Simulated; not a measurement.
# Pt2Be4, PBE: a self-consistent calculation at fixed positions

Program: an electronic-structure code (development build), plane waves with its own PAW datasets. The cell is a known structure type with other elements put in, at an estimated volume. It was generated, and needn't be a real material.

## Input

Lengths are in Å, energies in eV and positions fractional. Keys for the starting density, mixing and convergence are left out.

```yaml
crystal:
  lattice:
    - [0.0, 3.042912, 3.042912]
    - [3.042912, 0.0, 3.042912]
    - [3.042912, 3.042912, 0.0]
  atoms:
    - { symbol: Pt, position: [0.0, 0.0, 0.0] }
    - { symbol: Pt, position: [0.25, 0.25, 0.25] }
    - { symbol: Be, position: [0.625, 0.625, 0.625] }
    - { symbol: Be, position: [0.125, 0.625, 0.625] }
    - { symbol: Be, position: [0.625, 0.625, 0.125] }
    - { symbol: Be, position: [0.625, 0.125, 0.625] }
kpoints:
  mp_grid: { grid: [5, 5, 5], shift: [0.0, 0.0, 0.0] }
magnetization:
  spin_polarized: false
scf:
  occupations: { method: fermi_dirac }
  lower_state_search: "off"
hamiltonian:
  pseudopotentials: { kind: paw }
  xc: pbe
basis:
  ecutwfc: 420
```

## Result

- Free energy: -25419.5658 eV per cell, -4236.5943 eV per atom (its zero depends on the PAW datasets)
- Energy extrapolated to zero smearing: -25419.5361 eV per cell
- Valence electrons: 44
- k-points at the start of the run: 10
- Spin: not polarised

Electrons near each atom are the smooth valence density's integral over a sphere (radii in Å: Pt 1.40, Be 1.31). The spheres may overlap, only waves up to 11 Å⁻¹ are summed, and the values aren't ionic charges.

| Atom | Electrons |
|---|---|
| Pt 1 | 17.41 |
| Pt 2 | 17.41 |
| Be 3 | 2.60 |
| Be 4 | 2.60 |
| Be 5 | 2.60 |
| Be 6 | 2.60 |

Long-wave Fourier components of the smooth valence density, as its integral over the cell times exp(-iG·r), in electrons:

| h k l | d, Å | Re | Im |
|---|---|---|---|
| 0 0 1 | 3.514 | 11.1 | -11.1 |
| 0 1 0 | 3.514 | 11.1 | -11.1 |
| 1 0 0 | 3.514 | 11.1 | -11.1 |
| 1 1 1 | 3.514 | 11.1 | 11.1 |
| 0 1 -1 | 2.152 | 14.4 | 0.00 |
| 1 0 -1 | 2.152 | 14.4 | 0.00 |
| 1 1 2 | 2.152 | 14.4 | 0.00 |
| 1 -1 0 | 2.152 | 14.4 | 0.00 |
| 1 2 1 | 2.152 | 14.4 | 0.00 |
| 2 1 1 | 2.152 | 14.4 | 0.00 |
| 0 1 2 | 1.835 | 5.37 | 5.37 |
| 0 2 1 | 1.835 | 5.37 | 5.37 |
| 1 0 2 | 1.835 | 5.37 | 5.37 |
| 1 1 -1 | 1.835 | 5.37 | -5.37 |

This state isn't known to be the ground state.
